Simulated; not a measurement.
# SmPd2Cr2, r2SCAN: a self-consistent calculation at fixed positions

Program: an electronic-structure code (development build), plane waves with its own PAW datasets. The cell is a known structure type with other elements put in, at an estimated volume. It was generated, and needn't be a real material.

## Input

Lengths are in Å, energies in eV and positions fractional. Keys for the starting density, mixing and convergence are left out.

```yaml
crystal:
  lattice:
    - [0.0, 4.08898403, 0.0]
    - [4.08898403, 0.0, 0.0]
    - [2.04449201, 2.04449201, -5.04893087]
  atoms:
    - { symbol: Sm, position: [0.0, 0.0, 0.0] }
    - { symbol: Pd, position: [0.75, 0.25, 0.5] }
    - { symbol: Pd, position: [0.25, 0.75, 0.5] }
    - { symbol: Cr, position: [0.3814, 0.3814, 0.2372] }
    - { symbol: Cr, position: [0.6186, 0.6186, 0.7628] }
kpoints:
  mp_grid: { grid: [5, 5, 4], shift: [0.0, 0.0, 0.0] }
magnetization:
  spin_polarized: false
scf:
  occupations: { method: fermi_dirac }
  lower_state_search: standard
hamiltonian:
  pseudopotentials: { kind: paw }
  xc: r2scan
basis:
  ecutwfc: 500
```

## Result

- Free energy: -28988.0282 eV per cell, -5797.6056 eV per atom (its zero depends on the PAW datasets)
- Energy extrapolated to zero smearing: -28987.8433 eV per cell
- Valence electrons: 80
- k-points at the start of the run: 33
- Spin: not polarised

Electrons near each atom are the smooth valence density's integral over a sphere (radii in Å: Sm 1.40, Pd 1.40, Cr 1.40). The spheres may overlap, only waves up to 11 Å⁻¹ are summed, and the values aren't ionic charges.

| Atom | Electrons |
|---|---|
| Sm 1 | 13.71 |
| Pd 2 | 17.63 |
| Pd 3 | 17.63 |
| Cr 4 | 13.69 |
| Cr 5 | 13.69 |

Long-wave Fourier components of the smooth valence density, as its integral over the cell times exp(-iG·r), in electrons:

| h k l | d, Å | Re | Im |
|---|---|---|---|
| 0 0 1 | 5.049 | -16.1 | 0.00 |
| 0 1 0 | 3.790 | -5.29 | 0.00 |
| 0 1 1 | 3.790 | -5.29 | 0.00 |
| 1 0 0 | 3.790 | -5.29 | 0.00 |
| 1 0 1 | 3.790 | -5.29 | 0.00 |
| 1 1 1 | 2.891 | 4.00 | 0.00 |
| 1 -1 0 | 2.891 | 4.00 | 0.00 |
| 0 1 2 | 2.599 | 17.7 | 0.00 |
| 0 1 -1 | 2.599 | 17.7 | 0.00 |
| 1 0 2 | 2.599 | 17.7 | 0.00 |
| 1 0 -1 | 2.599 | 17.7 | 0.00 |
| 0 0 2 | 2.525 | 10.9 | 0.00 |
| 1 1 0 | 2.509 | 28.1 | 0.00 |
| 1 1 2 | 2.509 | 28.1 | 0.00 |

This state isn't known to be the ground state.
